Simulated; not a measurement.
# Cu2Cl2O2, LDA +U: a self-consistent calculation at fixed positions

Program: an electronic-structure code (development build), plane waves with its own PAW datasets. The cell is a known structure type with other elements put in, at an estimated volume. It was generated, and needn't be a real material.

## Input

Lengths are in Å, energies in eV and positions fractional. Keys for the starting density, mixing and convergence are left out.

```yaml
crystal:
  lattice:
    - [3.749876, 0.0, 0.0]
    - [0.0, 3.344216, 0.0]
    - [0.0, 0.0, 7.944987]
  atoms:
    - { symbol: Cu, position: [0.0, 0.5, 0.122] }
    - { symbol: Cu, position: [0.5, 0.0, 0.878] }
    - { symbol: Cl, position: [0.0, 0.0, 0.32] }
    - { symbol: Cl, position: [0.5, 0.5, 0.68] }
    - { symbol: O, position: [0.0, 0.0, 0.935] }
    - { symbol: O, position: [0.5, 0.5, 0.065] }
kpoints:
  mp_grid: { grid: [5, 5, 3], shift: [0.0, 0.5, 0.5] }
magnetization:
  spin_polarized: true
scf:
  occupations: { method: fermi_dirac }
hamiltonian:
  pseudopotentials: { kind: paw }
  xc: lda
  hubbard:
    projectors: all-electron-ortho-atomic
    sites: [{ species: Cu, l: d, u_eff: 1.37 }]
    double_counting: amf
basis:
  ecutwfc: 420
```

## Result

- Free energy: -16306.7585 eV per cell, -2717.7931 eV per atom (its zero depends on the PAW datasets)
- Energy extrapolated to zero smearing: -16306.6653 eV per cell
- Valence electrons: 64
- k-points at the start of the run: 18
- Spin: collinear, with every site's spin moment under 0.01 μB

Electrons near each atom are the smooth valence density's integral over a sphere (radii in Å: Cu 1.40, Cl 1.28, O 0.95). The spheres may overlap, only waves up to 11 Å⁻¹ are summed, and the values aren't ionic charges.

| Atom | Electrons |
|---|---|
| Cu 1 | 18.92 |
| Cu 2 | 18.92 |
| Cl 3 | 6.13 |
| Cl 4 | 6.13 |
| O 5 | 5.49 |
| O 6 | 5.49 |

Long-wave Fourier components of the smooth valence density, as its integral over the cell times exp(-iG·r), in electrons:

| h k l | d, Å | Re | Im |
|---|---|---|---|
| 0 0 1 | 7.945 | 31.2 | 0.00 |
| 0 0 2 | 3.973 | 2.04 | 0.00 |
| 1 0 1 | 3.391 | 0.00 | -24.4 |
| 1 0 -1 | 3.391 | 0.00 | 24.4 |
| 0 1 1 | 3.082 | 0.00 | 17.1 |
| 0 1 -1 | 3.082 | 0.00 | -17.1 |
| 1 0 2 | 2.727 | 0.00 | -17.1 |
| 1 0 -2 | 2.727 | 0.00 | 17.1 |
| 0 0 3 | 2.648 | -9.89 | 0.00 |
| 0 1 2 | 2.558 | 0.00 | 36.3 |
| 0 1 -2 | 2.558 | 0.00 | -36.3 |
| 1 1 0 | 2.496 | -13.7 | 0.00 |
| 1 -1 0 | 2.496 | -13.7 | 0.00 |
| 1 1 1 | 2.381 | -13.6 | 0.00 |

This state isn't known to be the ground state.
